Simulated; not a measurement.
# PrB, a composed functional: a self-consistent calculation at fixed positions

Program: an electronic-structure code (development build), plane waves with its own PAW datasets. The cell is a known structure type with other elements put in, at an estimated volume. It was generated, and needn't be a real material.

## Input

Lengths are in Å, energies in eV and positions fractional. Keys for the starting density, mixing and convergence are left out.

```yaml
crystal:
  lattice:
    - [0.0, 2.695115, 2.695115]
    - [2.695115, 0.0, 2.695115]
    - [2.695115, 2.695115, 0.0]
  atoms:
    - { symbol: Pr, position: [0.0, 0.0, 0.0] }
    - { symbol: B, position: [0.5, 0.5, 0.5] }
kpoints:
  mp_grid: { grid: [6, 6, 6], shift: [0.0, 0.0, 0.0] }
magnetization:
  spin_polarized: false
scf:
  occupations: { method: fermi_dirac }
  lower_state_search: "off"
hamiltonian:
  pseudopotentials: { kind: paw }
  xc: { exchange: { b88: 0.79, pbe: 0.21 }, correlation: lyp }
basis:
  ecutwfc: 420
```

## Result

- Free energy: -7103.9544 eV per cell, -3551.9772 eV per atom (its zero depends on the PAW datasets)
- Energy extrapolated to zero smearing: -7103.8117 eV per cell
- Valence electrons: 16
- k-points at the start of the run: 16
- Spin: not polarised

Electrons near each atom are the smooth valence density's integral over a sphere (radii in Å: Pr 1.40, B 1.15). The spheres may overlap, only waves up to 11 Å⁻¹ are summed, and the values aren't ionic charges.

| Atom | Electrons |
|---|---|
| Pr 1 | 10.50 |
| B 2 | 2.63 |

Long-wave Fourier components of the smooth valence density, as its integral over the cell times exp(-iG·r), in electrons:

| h k l | d, Å | Re | Im |
|---|---|---|---|
| 0 0 1 | 3.112 | 4.33 | 0.00 |
| 0 1 0 | 3.112 | 4.33 | 0.00 |
| 1 0 0 | 3.112 | 4.33 | 0.00 |
| 1 1 1 | 3.112 | 4.33 | 0.00 |
| 0 1 1 | 2.695 | 5.92 | 0.00 |
| 1 0 1 | 2.695 | 5.92 | 0.00 |
| 1 1 0 | 2.695 | 5.92 | 0.00 |
| 0 1 -1 | 1.906 | 2.35 | 0.00 |
| 1 0 -1 | 1.906 | 2.35 | 0.00 |
| 1 1 2 | 1.906 | 2.35 | 0.00 |
| 1 2 1 | 1.906 | 2.35 | 0.00 |
| 1 -1 0 | 1.906 | 2.35 | 0.00 |
| 2 1 1 | 1.906 | 2.35 | 0.00 |
| 0 1 2 | 1.625 | 0.86 | 0.00 |

This state isn't known to be the ground state.
